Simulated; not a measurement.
# YCl6NaCs2, a composed functional: a self-consistent calculation at fixed positions

Program: an electronic-structure code (development build), plane waves with its own PAW datasets. The cell is a known structure type with other elements put in, at an estimated volume. It was generated, and needn't be a real material.

## Input

Lengths are in Å, energies in eV and positions fractional. Keys for the starting density, mixing and convergence are left out.

```yaml
crystal:
  lattice:
    - [0.0, 5.30371, 5.30371]
    - [5.30371, 0.0, 5.30371]
    - [5.30371, 5.30371, 0.0]
  atoms:
    - { symbol: "Y", position: [0.0, 0.0, 0.0] }
    - { symbol: Cl, position: [0.74954, 0.25046, 0.25046] }
    - { symbol: Cl, position: [0.25046, 0.74954, 0.25046] }
    - { symbol: Cl, position: [0.25046, 0.74954, 0.74954] }
    - { symbol: Cl, position: [0.74954, 0.25046, 0.74954] }
    - { symbol: Cl, position: [0.25046, 0.25046, 0.74954] }
    - { symbol: Cl, position: [0.74954, 0.74954, 0.25046] }
    - { symbol: Na, position: [0.5, 0.5, 0.5] }
    - { symbol: Cs, position: [0.25, 0.25, 0.25] }
    - { symbol: Cs, position: [0.75, 0.75, 0.75] }
kpoints:
  mp_grid: { grid: [3, 3, 3], shift: [0.0, 0.0, 0.0] }
magnetization:
  spin_polarized: false
scf:
  occupations: { method: fermi_dirac }
  lower_state_search: "off"
hamiltonian:
  pseudopotentials: { kind: paw }
  xc: { exchange: { pbe: 0.25, rpbe: 0.75 }, correlation: lyp }
basis:
  ecutwfc: 420
```

## Result

- Free energy: -23212.4295 eV per cell, -2321.2429 eV per atom (its zero depends on the PAW datasets)
- Energy extrapolated to zero smearing: -23212.4295 eV per cell
- Valence electrons: 80
- k-points at the start of the run: 4
- Spin: not polarised

Electrons near each atom are the smooth valence density's integral over a sphere (radii in Å: Y 1.40, Cl 1.28, Na 1.40, Cs 1.40). The spheres may overlap, only waves up to 11 Å⁻¹ are summed, and the values aren't ionic charges.

| Atom | Electrons |
|---|---|
| Y 1 | 8.78 |
| Cl 2 | 6.27 |
| Cl 3 | 6.27 |
| Cl 4 | 6.27 |
| Cl 5 | 6.27 |
| Cl 6 | 6.27 |
| Cl 7 | 6.27 |
| Na 8 | 8.39 |
| Cs 9 | 6.68 |
| Cs 10 | 6.68 |

Long-wave Fourier components of the smooth valence density, as its integral over the cell times exp(-iG·r), in electrons:

| h k l | d, Å | Re | Im |
|---|---|---|---|
| 0 1 0 | 6.124 | 0.45 | 0.00 |
| 1 0 0 | 6.124 | 0.45 | 0.00 |
| 1 1 1 | 6.124 | 0.45 | 0.00 |
| 0 0 1 | 6.124 | 0.45 | 0.00 |
| 0 1 1 | 5.304 | 15.3 | 0.00 |
| 1 0 1 | 5.304 | 15.3 | 0.00 |
| 1 1 0 | 5.304 | 15.3 | 0.00 |
| 1 -1 0 | 3.750 | 13.0 | 0.00 |
| 0 1 -1 | 3.750 | 13.0 | 0.00 |
| 1 0 -1 | 3.750 | 13.0 | 0.00 |
| 1 2 1 | 3.750 | 13.0 | 0.00 |
| 2 1 1 | 3.750 | 13.0 | 0.00 |
| 1 1 2 | 3.750 | 13.0 | 0.00 |
| 0 2 1 | 3.198 | -1.23 | 0.00 |

This state isn't known to be the ground state.
